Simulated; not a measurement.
# CsFe2S2, a composed functional: a self-consistent calculation at fixed positions

Program: an electronic-structure code (development build), plane waves with its own PAW datasets. The cell is a known structure type with other elements put in, at an estimated volume. It was generated, and needn't be a real material.

## Input

Lengths are in Å, energies in eV and positions fractional. Keys for the starting density, mixing and convergence are left out.

```yaml
crystal:
  lattice:
    - [0.0, 3.956121, 0.0]
    - [3.956121, 0.0, 0.0]
    - [1.97806, 1.97806, -7.20506]
  atoms:
    - { symbol: Cs, position: [0.0, 0.0, 0.0] }
    - { symbol: Fe, position: [0.75, 0.25, 0.5] }
    - { symbol: Fe, position: [0.25, 0.75, 0.5] }
    - { symbol: S, position: [0.37, 0.37, 0.26] }
    - { symbol: S, position: [0.63, 0.63, 0.74] }
kpoints:
  mp_grid: { grid: [5, 5, 3], shift: [0.0, 0.0, 0.5] }
magnetization:
  spin_polarized: false
scf:
  occupations: { method: gaussian, width: 0.0174 }
  lower_state_search: "off"
hamiltonian:
  pseudopotentials: { kind: paw }
  xc: { exchange: { rpbe: 0.78, pbe: 0.22 }, correlation: pbe }
basis:
  ecutwfc: 420
```

## Result

- Free energy: -16455.3813 eV per cell, -3291.0763 eV per atom (its zero depends on the PAW datasets)
- Energy extrapolated to zero smearing: -16455.3797 eV per cell
- Valence electrons: 53
- k-points at the start of the run: 24
- Spin: not polarised

Electrons near each atom are the smooth valence density's integral over a sphere (radii in Å: Cs 1.40, Fe 1.40, S 1.32). The spheres may overlap, only waves up to 11 Å⁻¹ are summed, and the values aren't ionic charges.

| Atom | Electrons |
|---|---|
| Cs 1 | 6.74 |
| Fe 2 | 15.20 |
| Fe 3 | 15.20 |
| S 4 | 5.20 |
| S 5 | 5.20 |

Long-wave Fourier components of the smooth valence density, as its integral over the cell times exp(-iG·r), in electrons:

| h k l | d, Å | Re | Im |
|---|---|---|---|
| 0 0 1 | 7.205 | -23.4 | 0.00 |
| 0 1 0 | 3.815 | -0.52 | 0.00 |
| 1 0 0 | 3.815 | -0.52 | 0.00 |
| 0 1 1 | 3.815 | -0.52 | 0.00 |
| 1 0 1 | 3.815 | -0.52 | 0.00 |
| 0 0 2 | 3.603 | 22.3 | 0.00 |
| 0 1 -1 | 3.054 | 7.17 | 0.00 |
| 1 0 -1 | 3.054 | 7.17 | 0.00 |
| 0 1 2 | 3.054 | 7.17 | 0.00 |
| 1 0 2 | 3.054 | 7.17 | 0.00 |
| 1 1 1 | 2.797 | -14.7 | 0.00 |
| 1 -1 0 | 2.797 | -14.7 | 0.00 |
| 1 1 0 | 2.608 | 22.8 | 0.00 |
| 1 1 2 | 2.608 | 22.8 | 0.00 |

This state isn't known to be the ground state.
